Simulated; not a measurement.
# TeF3, B3LYP: a self-consistent calculation at fixed positions

Program: an electronic-structure code (development build), plane waves with its own PAW datasets. The system is an isolated atom, molecule or cluster in a periodic box.

## Input

Lengths are in Å, energies in eV and positions fractional. Keys for the starting density, mixing and convergence are left out.

```yaml
crystal:
  lattice:
    - [11.11901, 0.0, 0.0]
    - [0.0, 11.11901, 0.0]
    - [0.0, 0.0, 11.11901]
  atoms:
    - { symbol: Te, position: [0.5, 0.5, 0.5], spin: 0.25 }
    - { symbol: F, position: [0.656669972, 0.5, 0.564362659], spin: 0.25 }
    - { symbol: F, position: [0.421665014, 0.635680176, 0.564362659], spin: 0.25 }
    - { symbol: F, position: [0.421665014, 0.364319824, 0.564362659], spin: 0.25 }
kpoints:
  mp_grid: { grid: [1, 1, 1], shift: [0, 0, 0] }
magnetization:
  spin_polarized: true
scf:
  occupations: { method: gaussian, width: 0.0174 }
hamiltonian:
  pseudopotentials: { kind: paw }
  xc: b3lyp
basis:
  ecutwfc: 420
```

## Result

- Free energy: -9424.2206 eV per cell, -2356.0552 eV per atom (its zero depends on the PAW datasets)
- Valence electrons: 37
- k-points at the start of the run: 1
- Spin: collinear
- Total spin moment of the cell: about 1.0 μB

Electrons near each atom are the smooth valence density's integral over a sphere (radii in Å: Te 1.40, F 0.96). The spheres may overlap, only waves up to 11 Å⁻¹ are summed, and the values aren't ionic charges. The spin moments are the program's own, from other spheres that don't overlap.

| Atom | Electrons | Spin moment, μB |
|---|---|---|
| Te 1 | 14.54 | 0.12 |
| F 2 | 6.74 | 0.10 |
| F 3 | 6.74 | 0.10 |
| F 4 | 6.74 | 0.10 |

Long-wave Fourier components of the smooth valence density, as its integral over the cell times exp(-iG·r), in electrons:

| h k l | d, Å | Re | Im |
|---|---|---|---|
| 0 0 1 | 11.119 | -34.1 | 8.40 |
| 0 1 0 | 11.119 | -31.0 | 0.00 |
| 1 0 0 | 11.119 | -31.0 | -0.81 |
| 0 1 1 | 7.862 | 28.7 | -6.32 |
| 0 1 -1 | 7.862 | 28.7 | 6.32 |
| 1 0 1 | 7.862 | 29.0 | -5.60 |
| 1 0 -1 | 7.862 | 28.4 | 7.05 |
| 1 1 0 | 7.862 | 25.8 | -1.49 |
| 1 -1 0 | 7.862 | 25.8 | -1.49 |
| 1 1 1 | 6.420 | -23.5 | 5.90 |
| 1 1 -1 | 6.420 | -24.6 | -3.22 |
| 1 -1 1 | 6.420 | -23.5 | 5.90 |
| 1 -1 -1 | 6.420 | -24.6 | -3.22 |
| 0 0 2 | 5.559 | 26.5 | -14.5 |

This state isn't known to be the ground state.
